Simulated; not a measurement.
# C4Ge4Nd2, a composed functional: a self-consistent calculation at fixed positions

Program: an electronic-structure code (development build), plane waves with its own PAW datasets. The cell is disordered. It was generated, and needn't be a real material.

## Input

Lengths are in Å, energies in eV and positions fractional. Keys for the starting density, mixing and convergence are left out.

```yaml
crystal:
  lattice:
    - [6.059638, -1.054527, -0.714111]
    - [1.222261, 4.712796, 0.155867]
    - [-1.286449, 0.352805, 5.846314]
  atoms:
    - { symbol: C, position: [0.451609, 0.835936, 0.775899] }
    - { symbol: C, position: [0.044197, 0.118348, 0.492975] }
    - { symbol: C, position: [0.964659, 0.179975, 0.138309] }
    - { symbol: C, position: [0.121291, 0.438818, 0.349067] }
    - { symbol: Ge, position: [0.404503, 0.275892, 0.660021] }
    - { symbol: Ge, position: [0.816071, 0.233267, 0.696596] }
    - { symbol: Ge, position: [0.874208, 0.713858, 0.440248] }
    - { symbol: Ge, position: [0.476851, 0.683149, 0.444314] }
    - { symbol: Nd, position: [0.11664, 0.733941, 0.958369] }
    - { symbol: Nd, position: [0.543156, 0.187488, 0.184248] }
kpoints:
  mp_grid: { grid: [3, 4, 3], shift: [0.0, 0.0, 0.0] }
magnetization:
  spin_polarized: false
scf:
  occupations: { method: fermi_dirac }
  lower_state_search: "off"
hamiltonian:
  pseudopotentials: { kind: paw }
  xc: { exchange: rpbe, correlation: lyp }
basis:
  ecutwfc: 420
```

## Result

- Free energy: -32866.9615 eV per cell, -3286.6962 eV per atom (its zero depends on the PAW datasets)
- Energy extrapolated to zero smearing: -32866.4559 eV per cell
- Valence electrons: 100
- k-points at the start of the run: 19
- Spin: not polarised

Electrons near each atom are the smooth valence density's integral over a sphere (radii in Å: C 1.06, Ge 1.40, Nd 1.40). The spheres may overlap, only waves up to 11 Å⁻¹ are summed, and the values aren't ionic charges.

| Atom | Electrons |
|---|---|
| C 1 | 3.42 |
| C 2 | 3.52 |
| C 3 | 3.41 |
| C 4 | 3.61 |
| Ge 5 | 13.21 |
| Ge 6 | 13.04 |
| Ge 7 | 13.07 |
| Ge 8 | 13.14 |
| Nd 9 | 11.58 |
| Nd 10 | 11.62 |

Long-wave Fourier components of the smooth valence density, as its integral over the cell times exp(-iG·r), in electrons:

| h k l | d, Å | Re | Im |
|---|---|---|---|
| 1 0 0 | 5.814 | -5.36 | 3.40 |
| 0 0 1 | 5.644 | -21.4 | 4.02 |
| 1 0 -1 | 4.970 | 5.55 | -9.77 |
| 0 1 0 | 4.847 | -2.80 | -3.83 |
| 1 1 0 | 3.908 | 6.47 | 12.1 |
| 0 1 1 | 3.799 | 19.9 | -2.30 |
| 0 1 -1 | 3.567 | -4.23 | -5.10 |
| 1 -1 0 | 3.562 | -4.38 | -4.50 |
| 1 1 -1 | 3.513 | 6.05 | -0.97 |
| 1 0 1 | 3.504 | 7.41 | -7.92 |
| 1 -1 -1 | 3.429 | -17.4 | -2.55 |
| 2 0 -1 | 3.033 | 8.13 | -12.0 |
| 1 1 1 | 2.979 | 6.74 | 14.8 |
| 1 0 -2 | 2.960 | 7.29 | -13.7 |

This state isn't known to be the ground state.
